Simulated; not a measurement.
# Mn2Sn4, r2SCANh: a self-consistent calculation at fixed positions

Program: an electronic-structure code (development build), plane waves with its own PAW datasets. The cell is strained, with displaced atoms. It was generated, and needn't be a real material.

## Input

Lengths are in Å, energies in eV and positions fractional. Keys for the starting density, mixing and convergence are left out.

```yaml
crystal:
  lattice:
    - [-0.021748, 0.079537, 5.481766]
    - [3.274794, -3.322097, 2.678842]
    - [3.362894, 3.388448, -2.705485]
  atoms:
    - { symbol: Mn, position: [0.261926, 0.953548, 0.973545] }
    - { symbol: Mn, position: [0.732996, 0.080994, 0.000357] }
    - { symbol: Sn, position: [0.629642, 0.535517, 0.820262] }
    - { symbol: Sn, position: [0.10241, 0.185909, 0.42969] }
    - { symbol: Sn, position: [0.398316, 0.483023, 0.178698] }
    - { symbol: Sn, position: [0.793968, 0.832917, 0.485387] }
kpoints:
  mp_grid: { grid: [3, 2, 2], shift: [0, 0, 0] }
magnetization:
  spin_polarized: false
scf:
  occupations: { method: fermi_dirac }
hamiltonian:
  pseudopotentials: { kind: paw }
  xc: r2scanh
basis:
  ecutwfc: 500
```

## Result

The hybrid ran on the mesh above. Its free energy and density were then corrected to a 4×4×4 mesh, by adding the change that an r2SCAN run showed between the two meshes.

- Free energy: -31955.2308 eV per cell, -5325.8718 eV per atom (its zero depends on the PAW datasets)
- Valence electrons: 86
- k-points at the start of the run: 8
- Spin: not polarised

Electrons near each atom are the smooth valence density's integral over a sphere (radii in Å: Mn 1.40, Sn 1.40). The spheres may overlap, only waves up to 11 Å⁻¹ are summed, and the values aren't ionic charges.

| Atom | Electrons |
|---|---|
| Mn 1 | 14.51 |
| Mn 2 | 14.71 |
| Sn 3 | 12.34 |
| Sn 4 | 12.31 |
| Sn 5 | 12.37 |
| Sn 6 | 12.22 |

Long-wave Fourier components of the smooth valence density, as its integral over the cell times exp(-iG·r), in electrons:

| h k l | d, Å | Re | Im |
|---|---|---|---|
| 0 0 1 | 4.793 | 14.2 | -3.57 |
| 0 1 0 | 4.698 | 11.6 | -1.89 |
| 1 0 0 | 4.325 | -6.65 | 5.11 |
| 1 0 -1 | 4.243 | -7.19 | -0.71 |
| 1 1 0 | 4.208 | 10.7 | -5.21 |
| 1 1 -1 | 4.205 | 9.68 | 0.37 |
| 0 1 -1 | 3.393 | 11.2 | -2.08 |
| 0 1 1 | 3.318 | -0.83 | -2.19 |
| 2 1 -1 | 2.740 | 8.42 | 4.68 |
| 1 0 1 | 2.688 | -22.2 | -4.59 |
| 1 -1 0 | 2.663 | 16.6 | 3.97 |
| 1 1 1 | 2.640 | 25.5 | 0.25 |
| 1 1 -2 | 2.638 | -22.2 | 4.41 |
| 1 0 -2 | 2.629 | 12.7 | -1.34 |

This state isn't known to be the ground state.
